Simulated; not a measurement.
# B6Er, PBE +U: a self-consistent calculation at fixed positions

Program: an electronic-structure code (development build), plane waves with its own PAW datasets. The cell is a known structure type with other elements put in, at an estimated volume. It was generated, and needn't be a real material.

## Input

Lengths are in Å, energies in eV and positions fractional. Keys for the starting density, mixing and convergence are left out.

```yaml
crystal:
  lattice:
    - [3.9878129, 0.0, 0.0]
    - [0.0, 3.9878129, 0.0]
    - [0.0, 0.0, 3.9878129]
  atoms:
    - { symbol: B, position: [0.197, 0.5, 0.5] }
    - { symbol: B, position: [0.5, 0.197, 0.5] }
    - { symbol: B, position: [0.803, 0.5, 0.5] }
    - { symbol: B, position: [0.5, 0.803, 0.5] }
    - { symbol: B, position: [0.5, 0.5, 0.197] }
    - { symbol: B, position: [0.5, 0.5, 0.803] }
    - { symbol: Er, position: [0.0, 0.0, 0.0] }
kpoints:
  mp_grid: { grid: [5, 5, 5], shift: [0.5, 0.5, 0.5] }
magnetization:
  spin_polarized: true
scf:
  occupations: { method: fermi_dirac }
hamiltonian:
  pseudopotentials: { kind: paw }
  xc: pbe
  hubbard:
    projectors: all-electron-ortho-atomic
    sites: [{ species: Er, l: f, u_eff: 3.07 }]
basis:
  ecutwfc: 420
```

## Result

- Free energy: -13024.9203 eV per cell, -1860.7029 eV per atom (its zero depends on the PAW datasets)
- Energy extrapolated to zero smearing: -13024.8811 eV per cell
- Valence electrons: 40
- k-points at the start of the run: 63 (the crystal's symmetry wasn't imposed)
- Spin: collinear
- Total spin moment of the cell: about 2.5 μB

Electrons near each atom are the smooth valence density's integral over a sphere (radii in Å: B 1.15, Er 1.40). The spheres may overlap, only waves up to 11 Å⁻¹ are summed, and the values aren't ionic charges. The spin moments are the program's own, from other spheres that don't overlap.

| Atom | Electrons | Spin moment, μB |
|---|---|---|
| B 1 | 3.87 | 0.00 |
| B 2 | 3.87 | 0.00 |
| B 3 | 3.87 | 0.00 |
| B 4 | 3.87 | 0.00 |
| B 5 | 3.87 | 0.00 |
| B 6 | 3.87 | 0.00 |
| Er 7 | 19.89 | 2.51 |

Eigenvalues of the Hubbard occupation matrices (spin up; spin down):

- Er 7 4f: 1.00 1.00 1.00 1.00 1.00 1.00 1.00; 0.00 0.01 0.50 0.99 1.00 1.00 1.00

Long-wave Fourier components of the smooth valence density, as its integral over the cell times exp(-iG·r), in electrons:

| h k l | d, Å | Re | Im |
|---|---|---|---|
| 0 0 1 | 3.988 | 10.2 | 0.00 |
| 0 1 0 | 3.988 | 10.2 | 0.00 |
| 1 0 0 | 3.988 | 10.2 | 0.00 |
| 0 1 1 | 2.820 | 14.8 | 0.00 |
| 0 1 -1 | 2.820 | 14.8 | 0.00 |
| 1 0 1 | 2.820 | 14.8 | 0.00 |
| 1 0 -1 | 2.820 | 14.8 | 0.00 |
| 1 1 0 | 2.820 | 14.8 | 0.00 |
| 1 -1 0 | 2.820 | 14.8 | 0.00 |
| 1 1 1 | 2.302 | 13.6 | 0.00 |
| 1 1 -1 | 2.302 | 13.7 | 0.00 |
| 1 -1 1 | 2.302 | 13.7 | 0.00 |
| 1 -1 -1 | 2.302 | 13.6 | 0.00 |
| 0 0 2 | 1.994 | 11.6 | 0.00 |

This state isn't known to be the ground state. An open f shell has many self-consistent states, and a run often ends in a higher one.
